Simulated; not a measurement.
# Na4Cl8, PBE: a self-consistent calculation at fixed positions

Program: an electronic-structure code (development build), plane waves with its own PAW datasets. The cell is a known structure type with other elements put in, then strained and with its atoms displaced. It was generated, and needn't be a real material.

## Input

Lengths are in Å, energies in eV and positions fractional. Keys for the starting density, mixing and convergence are left out.

```yaml
crystal:
  lattice:
    - [7.454613, 0.131969, -0.087688]
    - [0.079094, 4.482882, -0.044427]
    - [-0.10518, -0.088914, 9.130277]
  atoms:
    - { symbol: Na, position: [0.251564, 0.253752, 0.117938] }
    - { symbol: Na, position: [0.251019, 0.738694, 0.618507] }
    - { symbol: Na, position: [0.755085, 0.248427, 0.378726] }
    - { symbol: Na, position: [0.740428, 0.746265, 0.8829] }
    - { symbol: Cl, position: [0.1384, 0.25305, 0.4232] }
    - { symbol: Cl, position: [0.358365, 0.75187, 0.924335] }
    - { symbol: Cl, position: [0.64545, 0.239633, 0.060464] }
    - { symbol: Cl, position: [0.856541, 0.743502, 0.569229] }
    - { symbol: Cl, position: [0.027945, 0.237698, 0.823905] }
    - { symbol: Cl, position: [0.473651, 0.742518, 0.323215] }
    - { symbol: Cl, position: [0.534902, 0.257582, 0.666669] }
    - { symbol: Cl, position: [0.970461, 0.737405, 0.170602] }
kpoints:
  mp_grid: { grid: [3, 4, 2], shift: [0.5, 0.5, 0.5] }
magnetization:
  spin_polarized: false
scf:
  occupations: { method: fermi_dirac }
  lower_state_search: "off"
hamiltonian:
  pseudopotentials: { kind: paw }
  xc: pbe
basis:
  ecutwfc: 420
```

## Result

- Free energy: -14592.1551 eV per cell, -1216.0129 eV per atom (its zero depends on the PAW datasets)
- Energy extrapolated to zero smearing: -14591.8102 eV per cell
- Valence electrons: 92
- k-points at the start of the run: 12
- Spin: not polarised

Electrons near each atom are the smooth valence density's integral over a sphere (radii in Å: Na 1.40, Cl 1.28). The spheres may overlap, only waves up to 11 Å⁻¹ are summed, and the values aren't ionic charges.

| Atom | Electrons |
|---|---|
| Na 1 | 8.15 |
| Na 2 | 8.15 |
| Na 3 | 8.16 |
| Na 4 | 8.16 |
| Cl 5 | 6.04 |
| Cl 6 | 6.04 |
| Cl 7 | 6.04 |
| Cl 8 | 6.03 |
| Cl 9 | 6.02 |
| Cl 10 | 6.03 |
| Cl 11 | 6.03 |
| Cl 12 | 6.03 |

Long-wave Fourier components of the smooth valence density, as its integral over the cell times exp(-iG·r), in electrons:

| h k l | d, Å | Re | Im |
|---|---|---|---|
| 0 0 1 | 9.127 | 0.22 | 0.05 |
| 1 0 0 | 7.450 | -0.19 | 0.60 |
| 1 0 -1 | 5.837 | -2.88 | 0.77 |
| 1 0 1 | 5.708 | -3.12 | -0.70 |
| 0 0 2 | 4.564 | 3.81 | 0.41 |
| 0 1 0 | 4.480 | -1.24 | -0.01 |
| 0 1 -1 | 4.052 | 11.9 | -0.03 |
| 0 1 1 | 3.992 | -10.2 | 0.24 |
| 1 0 -2 | 3.932 | 14.4 | 0.87 |
| 1 1 0 | 3.900 | 0.25 | -0.34 |
| 1 0 2 | 3.853 | -15.2 | 0.56 |
| 1 -1 0 | 3.781 | -0.14 | 1.47 |
| 2 0 0 | 3.725 | -15.6 | -0.55 |
| 1 1 -1 | 3.624 | -10.5 | -1.46 |

This state isn't known to be the ground state.
